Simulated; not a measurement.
# Sc4Ga4Mn2, LDA with spin-orbit coupling: a self-consistent calculation at fixed positions

Program: an electronic-structure code (development build), plane waves with its own PAW datasets. The cell is a known structure type with other elements put in, then strained and with its atoms displaced. It was generated, and needn't be a real material.

## Input

Lengths are in Å, energies in eV and positions fractional. Keys for the starting density, mixing and convergence are left out.

```yaml
crystal:
  lattice:
    - [7.075389, 0.147337, -0.108866]
    - [0.147337, 7.045848, -0.189643]
    - [-0.05957, -0.10377, 3.859864]
  atoms:
    - { symbol: Sc, position: [0.178268, 0.653791, 0.484387] }
    - { symbol: Sc, position: [0.316362, 0.173175, 0.500093] }
    - { symbol: Sc, position: [0.828727, 0.335584, 0.519254] }
    - { symbol: Sc, position: [0.681454, 0.834595, 0.531608] }
    - { symbol: Ga, position: [0.353915, 0.867293, 0.003013] }
    - { symbol: Ga, position: [0.116442, 0.362076, 0.97855] }
    - { symbol: Ga, position: [0.641733, 0.130388, 0.978538] }
    - { symbol: Ga, position: [0.868681, 0.62355, 0.998196] }
    - { symbol: Mn, position: [0.997331, 0.999837, 0.982745] }
    - { symbol: Mn, position: [0.499526, 0.502778, 0.019692] }
kpoints:
  mp_grid: { grid: [3, 3, 5], shift: [0.5, 0.0, 0.5] }
magnetization:
  noncollinear: true
  spin_orbit: true
scf:
  occupations: { method: fermi_dirac, width: 0.0191 }
hamiltonian:
  pseudopotentials: { kind: paw_fr }
  xc: lda
basis:
  ecutwfc: 420
```

## Result

- Free energy: -30868.3001 eV per cell, -3086.8300 eV per atom (its zero depends on the PAW datasets)
- Energy extrapolated to zero smearing: -30868.2915 eV per cell
- Valence electrons: 126
- k-points at the start of the run: 23
- Spin: spinor wavefunctions, with every site's spin moment under 0.01 μB

Electrons near each atom are the smooth valence density's integral over a sphere (radii in Å: Sc 1.40, Ga 1.40, Mn 1.40). The spheres may overlap, only waves up to 11 Å⁻¹ are summed, and the values aren't ionic charges.

| Atom | Electrons |
|---|---|
| Sc 1 | 9.49 |
| Sc 2 | 9.49 |
| Sc 3 | 9.57 |
| Sc 4 | 9.52 |
| Ga 5 | 12.18 |
| Ga 6 | 12.34 |
| Ga 7 | 12.21 |
| Ga 8 | 12.28 |
| Mn 9 | 14.18 |
| Mn 10 | 14.10 |

Long-wave Fourier components of the smooth valence density, as its integral over the cell times exp(-iG·r), in electrons:

| h k l | d, Å | Re | Im |
|---|---|---|---|
| 1 0 0 | 7.069 | 3.11 | 0.55 |
| 0 1 0 | 7.034 | -1.15 | -0.95 |
| 1 1 0 | 5.090 | -1.34 | -1.55 |
| 1 -1 0 | 4.888 | -2.55 | 1.62 |
| 0 0 1 | 3.854 | 34.5 | 4.24 |
| 2 0 0 | 3.534 | 0.48 | 0.58 |
| 0 2 0 | 3.517 | 6.21 | -0.54 |
| 0 1 -1 | 3.458 | -1.39 | -2.77 |
| 1 0 -1 | 3.426 | 4.23 | -1.51 |
| 1 0 1 | 3.343 | -1.82 | 3.37 |
| 0 1 1 | 3.307 | 2.88 | 3.41 |
| 2 1 0 | 3.211 | -12.7 | -2.22 |
| 1 2 0 | 3.201 | 7.25 | 2.41 |
| 1 1 -1 | 3.164 | 12.3 | 0.62 |

A later search on this cell and these settings reached a state 140 meV per atom lower, so the state above isn't the ground state.
